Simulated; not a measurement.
# Te4Ru8, PBE +U: a self-consistent calculation at fixed positions

Program: an electronic-structure code (development build), plane waves with its own PAW datasets. The cell is a known structure type with other elements put in, at an estimated volume. It was generated, and needn't be a real material.

## Input

Lengths are in Å, energies in eV and positions fractional. Keys for the starting density, mixing and convergence are left out.

```yaml
crystal:
  lattice:
    - [7.599482, 0.0, 0.0]
    - [0.0, 6.504081, 0.0]
    - [0.0, 0.0, 4.252668]
  atoms:
    - { symbol: Te, position: [0.1135, 0.2455, 0.25] }
    - { symbol: Te, position: [0.8865, 0.7545, 0.75] }
    - { symbol: Te, position: [0.6135, 0.2545, 0.75] }
    - { symbol: Te, position: [0.3865, 0.7455, 0.25] }
    - { symbol: Ru, position: [0.0736, 0.8585, 0.25] }
    - { symbol: Ru, position: [0.9264, 0.1415, 0.75] }
    - { symbol: Ru, position: [0.5736, 0.6415, 0.75] }
    - { symbol: Ru, position: [0.4264, 0.3585, 0.25] }
    - { symbol: Ru, position: [0.8414, 0.478, 0.25] }
    - { symbol: Ru, position: [0.1586, 0.522, 0.75] }
    - { symbol: Ru, position: [0.3414, 0.022, 0.75] }
    - { symbol: Ru, position: [0.6586, 0.978, 0.25] }
kpoints:
  mp_grid: { grid: [3, 3, 4], shift: [0.0, 0.0, 0.0] }
magnetization:
  spin_polarized: false
scf:
  occupations: { method: fermi_dirac }
  lower_state_search: "off"
hamiltonian:
  pseudopotentials: { kind: paw }
  xc: pbe
  hubbard:
    projectors: all-electron-ortho-atomic
    sites: [{ species: Ru, l: d, u_eff: 3.37 }]
basis:
  ecutwfc: 420
```

## Result

- Free energy: -74920.9367 eV per cell, -6243.4114 eV per atom (its zero depends on the PAW datasets)
- Energy extrapolated to zero smearing: -74920.6953 eV per cell
- Valence electrons: 192
- k-points at the start of the run: 12
- Spin: not polarised

Electrons near each atom are the smooth valence density's integral over a sphere (radii in Å: Te 1.40, Ru 1.40). The spheres may overlap, only waves up to 11 Å⁻¹ are summed, and the values aren't ionic charges.

| Atom | Electrons |
|---|---|
| Te 1 | 14.40 |
| Te 2 | 14.40 |
| Te 3 | 14.40 |
| Te 4 | 14.40 |
| Ru 5 | 15.37 |
| Ru 6 | 15.37 |
| Ru 7 | 15.37 |
| Ru 8 | 15.37 |
| Ru 9 | 15.03 |
| Ru 10 | 15.03 |
| Ru 11 | 15.03 |
| Ru 12 | 15.03 |

Eigenvalues of the Hubbard occupation matrices (for one spin):

- Ru 5 4d: 0.71 0.71 0.78 0.82 0.85
- Ru 6 4d: 0.71 0.71 0.78 0.82 0.85
- Ru 7 4d: 0.71 0.71 0.78 0.82 0.85
- Ru 8 4d: 0.71 0.71 0.78 0.82 0.85
- Ru 9 4d: 0.65 0.71 0.75 0.84 0.89
- Ru 10 4d: 0.65 0.71 0.75 0.84 0.89
- Ru 11 4d: 0.65 0.71 0.75 0.84 0.89
- Ru 12 4d: 0.65 0.71 0.75 0.84 0.89

Long-wave Fourier components of the smooth valence density, as its integral over the cell times exp(-iG·r), in electrons:

| h k l | d, Å | Re | Im |
|---|---|---|---|
| 1 1 0 | 4.941 | 2.43 | 0.00 |
| 1 -1 0 | 4.941 | 2.43 | 0.00 |
| 2 0 0 | 3.800 | 15.4 | 0.00 |
| 1 0 1 | 3.711 | -10.7 | 0.00 |
| 1 0 -1 | 3.711 | 10.7 | 0.00 |
| 2 1 0 | 3.281 | -8.22 | 0.00 |
| 2 -1 0 | 3.281 | 8.22 | 0.00 |
| 0 2 0 | 3.252 | -8.17 | 0.00 |
| 1 1 1 | 3.223 | -4.24 | 0.00 |
| 1 1 -1 | 3.223 | 4.24 | 0.00 |
| 1 -1 1 | 3.223 | 4.24 | 0.00 |
| 1 -1 -1 | 3.223 | -4.24 | 0.00 |
| 1 2 0 | 2.990 | 6.75 | 0.00 |
| 1 -2 0 | 2.990 | -6.75 | 0.00 |

This state isn't known to be the ground state.
